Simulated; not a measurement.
# Hf4Fe8, PBE: a self-consistent calculation at fixed positions

Program: an electronic-structure code (development build), plane waves with its own PAW datasets. The cell is a known structure type with other elements put in, at an estimated volume. It was generated, and needn't be a real material.

## Input

Lengths are in Å, energies in eV and positions fractional. Keys for the starting density, mixing and convergence are left out.

```yaml
crystal:
  lattice:
    - [4.914066, 0.0, 0.0]
    - [-2.457033, 4.255709, 0.0]
    - [0.0, 0.0, 8.079924]
  atoms:
    - { symbol: Hf, position: [0.3333, 0.6667, 0.063] }
    - { symbol: Hf, position: [0.6666, 0.3333, 0.563] }
    - { symbol: Hf, position: [0.3333, 0.6667, 0.437] }
    - { symbol: Hf, position: [0.6667, 0.3334, 0.937] }
    - { symbol: Fe, position: [0.833, 0.666, 0.25] }
    - { symbol: Fe, position: [0.167, 0.833, 0.75] }
    - { symbol: Fe, position: [0.334, 0.167, 0.25] }
    - { symbol: Fe, position: [0.167, 0.334, 0.75] }
    - { symbol: Fe, position: [0.833, 0.167, 0.25] }
    - { symbol: Fe, position: [0.666, 0.833, 0.75] }
    - { symbol: Fe, position: [0.0, 0.0, 0.0] }
    - { symbol: Fe, position: [0.0, 0.0, 0.5] }
kpoints:
  mp_grid: { grid: [4, 4, 3], shift: [0.0, 0.0, 0.5] }
magnetization:
  spin_polarized: false
scf:
  occupations: { method: fermi_dirac }
  lower_state_search: "off"
hamiltonian:
  pseudopotentials: { kind: paw }
  xc: pbe
basis:
  ecutwfc: 420
```

## Result

- Free energy: -98732.4129 eV per cell, -8227.7011 eV per atom (its zero depends on the PAW datasets)
- Energy extrapolated to zero smearing: -98732.0774 eV per cell
- Valence electrons: 232
- k-points at the start of the run: 17
- Spin: not polarised

Electrons near each atom are the smooth valence density's integral over a sphere (radii in Å: Hf 1.40, Fe 1.40). The spheres may overlap, only waves up to 11 Å⁻¹ are summed, and the values aren't ionic charges.

| Atom | Electrons |
|---|---|
| Hf 1 | 24.06 |
| Hf 2 | 24.06 |
| Hf 3 | 24.06 |
| Hf 4 | 24.06 |
| Fe 5 | 16.09 |
| Fe 6 | 16.08 |
| Fe 7 | 16.09 |
| Fe 8 | 16.09 |
| Fe 9 | 16.08 |
| Fe 10 | 16.09 |
| Fe 11 | 16.08 |
| Fe 12 | 16.08 |

Long-wave Fourier components of the smooth valence density, as its integral over the cell times exp(-iG·r), in electrons:

| h k l | d, Å | Re | Im |
|---|---|---|---|
| 0 1 0 | 4.256 | -1.70 | 0.01 |
| 1 0 0 | 4.256 | -1.70 | -0.01 |
| 1 -1 0 | 4.256 | -1.72 | -0.01 |
| 0 0 2 | 4.040 | 4.71 | 0.00 |
| 0 1 1 | 3.765 | 4.10 | 0.00 |
| 0 1 -1 | 3.765 | -4.12 | 0.01 |
| 1 0 1 | 3.765 | -4.10 | 0.00 |
| 1 0 -1 | 3.765 | 4.12 | 0.01 |
| 1 -1 1 | 3.765 | 4.10 | 0.01 |
| 1 -1 -1 | 3.765 | -4.10 | -0.01 |
| 0 1 2 | 2.930 | -12.5 | 0.00 |
| 0 1 -2 | 2.930 | -12.5 | 0.01 |
| 1 0 2 | 2.930 | -12.5 | 0.00 |
| 1 0 -2 | 2.930 | -12.5 | -0.01 |

This state isn't known to be the ground state.
